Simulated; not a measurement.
# Zn2SrSn2, PBE: a self-consistent calculation at fixed positions

Program: an electronic-structure code (development build), plane waves with its own PAW datasets. The cell is a known structure type with other elements put in, then strained and with its atoms displaced. It was generated, and needn't be a real material.

## Input

Lengths are in Å, energies in eV and positions fractional. Keys for the starting density, mixing and convergence are left out.

```yaml
crystal:
  lattice:
    - [2.204917, 3.929876, -0.056853]
    - [-2.191332, 3.922032, 0.017968]
    - [-0.128292, -0.038494, 7.701013]
  atoms:
    - { symbol: Zn, position: [0.319242, 0.345255, 0.62927] }
    - { symbol: Zn, position: [0.667627, 0.654831, 0.362755] }
    - { symbol: Sr, position: [0.994061, 0.004095, 0.000935] }
    - { symbol: Sn, position: [0.355319, 0.313015, 0.268273] }
    - { symbol: Sn, position: [0.670894, 0.668007, 0.732752] }
kpoints:
  mp_grid: { grid: [5, 5, 3], shift: [0.5, 0.0, 0.0] }
magnetization:
  spin_polarized: false
scf:
  occupations: { method: fermi_dirac }
  lower_state_search: "off"
hamiltonian:
  pseudopotentials: { kind: paw }
  xc: pbe
basis:
  ecutwfc: 420
```

## Result

- Free energy: -22231.4706 eV per cell, -4446.2941 eV per atom (its zero depends on the PAW datasets)
- Energy extrapolated to zero smearing: -22231.4116 eV per cell
- Valence electrons: 62
- k-points at the start of the run: 38
- Spin: not polarised

Electrons near each atom are the smooth valence density's integral over a sphere (radii in Å: Zn 1.40, Sr 1.40, Sn 1.40). The spheres may overlap, only waves up to 11 Å⁻¹ are summed, and the values aren't ionic charges.

| Atom | Electrons |
|---|---|
| Zn 1 | 11.21 |
| Zn 2 | 11.21 |
| Sr 3 | 8.07 |
| Sn 4 | 12.37 |
| Sn 5 | 12.34 |

Long-wave Fourier components of the smooth valence density, as its integral over the cell times exp(-iG·r), in electrons:

| h k l | d, Å | Re | Im |
|---|---|---|---|
| 0 0 1 | 7.697 | -9.31 | -0.42 |
| 1 1 0 | 3.926 | -13.2 | -0.07 |
| 0 0 2 | 3.849 | -15.2 | -0.05 |
| 1 0 0 | 3.840 | -13.5 | 0.74 |
| 0 1 0 | 3.829 | -13.4 | -0.67 |
| 1 1 -1 | 3.511 | 8.37 | 0.66 |
| 1 0 -1 | 3.484 | 15.2 | -1.17 |
| 1 1 1 | 3.483 | 16.0 | -0.81 |
| 0 1 1 | 3.462 | 7.85 | -0.60 |
| 0 1 -1 | 3.396 | 17.9 | 1.07 |
| 1 0 1 | 3.390 | 8.66 | 2.51 |
| 1 0 -2 | 2.766 | 24.4 | -0.32 |
| 1 1 -2 | 2.762 | 1.31 | 0.05 |
| 0 1 2 | 2.748 | 1.36 | -0.26 |

This state isn't known to be the ground state.
